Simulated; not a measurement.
# As6Sn2, r2SCAN: a self-consistent calculation at fixed positions

Program: an electronic-structure code (development build), plane waves with its own PAW datasets. The cell is a known structure type with other elements put in, then strained and with its atoms displaced. It was generated, and needn't be a real material.

## Input

Lengths are in Å, energies in eV and positions fractional. Keys for the starting density, mixing and convergence are left out.

```yaml
crystal:
  lattice:
    - [3.784823, 2.169643, 3.611728]
    - [-3.740039, 2.164832, 3.567502]
    - [0.018226, -4.32286, 3.582555]
  atoms:
    - { symbol: As, position: [0.796795, 0.254911, 0.804765] }
    - { symbol: As, position: [0.796246, 0.79943, 0.257037] }
    - { symbol: As, position: [0.253509, 0.799634, 0.795502] }
    - { symbol: As, position: [0.20791, 0.749117, 0.200439] }
    - { symbol: As, position: [0.740594, 0.203722, 0.215802] }
    - { symbol: As, position: [0.208962, 0.200786, 0.741013] }
    - { symbol: Sn, position: [0.256947, 0.25855, 0.262683] }
    - { symbol: Sn, position: [0.736773, 0.747278, 0.738827] }
kpoints:
  mp_grid: { grid: [3, 3, 3], shift: [0.5, 0.0, 0.5] }
magnetization:
  spin_polarized: false
scf:
  occupations: { method: fermi_dirac }
  lower_state_search: "off"
hamiltonian:
  pseudopotentials: { kind: paw }
  xc: r2scan
basis:
  ecutwfc: 500
```

## Result

- Free energy: -41263.7193 eV per cell, -5157.9649 eV per atom (its zero depends on the PAW datasets)
- Energy extrapolated to zero smearing: -41263.6865 eV per cell
- Valence electrons: 118
- k-points at the start of the run: 14
- Spin: not polarised

Electrons near each atom are the smooth valence density's integral over a sphere (radii in Å: As 1.40, Sn 1.40). The spheres may overlap, only waves up to 11 Å⁻¹ are summed, and the values aren't ionic charges.

| Atom | Electrons |
|---|---|
| As 1 | 14.34 |
| As 2 | 14.38 |
| As 3 | 14.44 |
| As 4 | 14.38 |
| As 5 | 14.39 |
| As 6 | 14.40 |
| Sn 7 | 12.25 |
| Sn 8 | 12.24 |

Long-wave Fourier components of the smooth valence density, as its integral over the cell times exp(-iG·r), in electrons:

| h k l | d, Å | Re | Im |
|---|---|---|---|
| 1 0 0 | 5.600 | 11.8 | -0.27 |
| 0 0 1 | 5.552 | 11.8 | -0.36 |
| 0 1 0 | 5.545 | 14.4 | -0.07 |
| 1 0 1 | 4.165 | 5.66 | -0.32 |
| 1 1 0 | 4.147 | 5.10 | -0.14 |
| 0 1 1 | 4.125 | 4.23 | 0.86 |
| 1 -1 0 | 3.762 | -2.09 | -0.22 |
| 1 0 -1 | 3.753 | -2.49 | -0.20 |
| 0 1 -1 | 3.749 | -1.81 | 0.38 |
| 1 1 1 | 3.587 | 41.7 | -1.06 |
| 1 -1 1 | 3.122 | -13.3 | 0.16 |
| 1 1 -1 | 3.109 | -12.1 | 0.15 |
| 1 -1 -1 | 3.107 | -14.0 | -0.66 |
| 2 0 0 | 2.800 | -67.1 | -0.28 |

This state isn't known to be the ground state.
